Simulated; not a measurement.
# Bi2YIO4, r2SCAN: a self-consistent calculation at fixed positions

Program: an electronic-structure code (development build), plane waves with its own PAW datasets. The cell is strained, with displaced atoms. It was generated, and needn't be a real material. It carries a charge of +1 e.

## Input

Lengths are in Å, energies in eV and positions fractional. Keys for the starting density, mixing and convergence are left out.

```yaml
crystal:
  lattice:
    - [3.882013, -0.045422, 0.067593]
    - [-0.045422, 3.901363, 0.04769]
    - [0.16565, 0.116872, 9.540848]
  atoms:
    - { symbol: Bi, position: [0.485559, 0.485865, 0.726971] }
    - { symbol: Bi, position: [0.456388, 0.504491, 0.255253] }
    - { symbol: "Y", position: [0.00433, 0.05071, 0.003117] }
    - { symbol: I, position: [0.021965, 0.052044, 0.522551] }
    - { symbol: O, position: [0.459534, 0.994647, 0.849146] }
    - { symbol: O, position: [0.004008, 0.519278, 0.842274] }
    - { symbol: O, position: [0.489087, 0.944718, 0.138536] }
    - { symbol: O, position: [0.015206, 0.5121, 0.143661] }
kpoints:
  mp_grid: { grid: [5, 5, 2], shift: [0.5, 0.0, 0.5] }
magnetization:
  spin_polarized: false
scf:
  occupations: { method: fermi_dirac, width: 0.0285 }
  lower_state_search: "off"
hamiltonian:
  pseudopotentials: { kind: paw }
  xc: r2scan
total_charge: 1
basis:
  ecutwfc: 500
```

## Result

- Free energy: -38498.5747 eV per cell, -4812.3218 eV per atom (its zero depends on the PAW datasets)
- Energy extrapolated to zero smearing: -38498.5698 eV per cell
- Valence electrons: 81
- k-points at the start of the run: 25
- Spin: not polarised

Electrons near each atom are the smooth valence density's integral over a sphere (radii in Å: Bi 1.40, Y 1.40, I 1.40, O 0.95). The spheres may overlap, only waves up to 11 Å⁻¹ are summed, and the values aren't ionic charges.

| Atom | Electrons |
|---|---|
| Bi 1 | 12.62 |
| Bi 2 | 12.81 |
| Y 3 | 8.81 |
| I 4 | 15.02 |
| O 5 | 5.64 |
| O 6 | 5.66 |
| O 7 | 5.74 |
| O 8 | 5.74 |

Long-wave Fourier components of the smooth valence density, as the integral over the cell of the density times exp(-iG·r), in electrons:

| h k l | d, Å | Re | Im |
|---|---|---|---|
| 0 0 1 | 9.534 | 5.76 | 2.52 |
| 0 0 2 | 4.767 | -7.11 | -7.01 |
| 0 1 0 | 3.900 | -1.73 | -3.71 |
| 1 0 0 | 3.879 | -0.10 | -7.60 |
| 0 1 1 | 3.642 | -0.53 | 5.50 |
| 1 0 1 | 3.638 | -4.53 | 1.80 |
| 0 1 -1 | 3.578 | -5.45 | 1.82 |
| 1 0 -1 | 3.550 | -2.62 | -1.20 |
| 0 0 3 | 3.178 | -17.1 | 2.59 |
| 1 0 2 | 3.062 | 29.7 | 0.60 |
| 0 1 2 | 3.056 | 30.7 | -5.78 |
| 0 1 -2 | 2.982 | 29.8 | -4.02 |
| 1 0 -2 | 2.958 | 28.7 | 3.01 |
| 1 -1 0 | 2.784 | 11.0 | 5.20 |

This state isn't known to be the ground state.
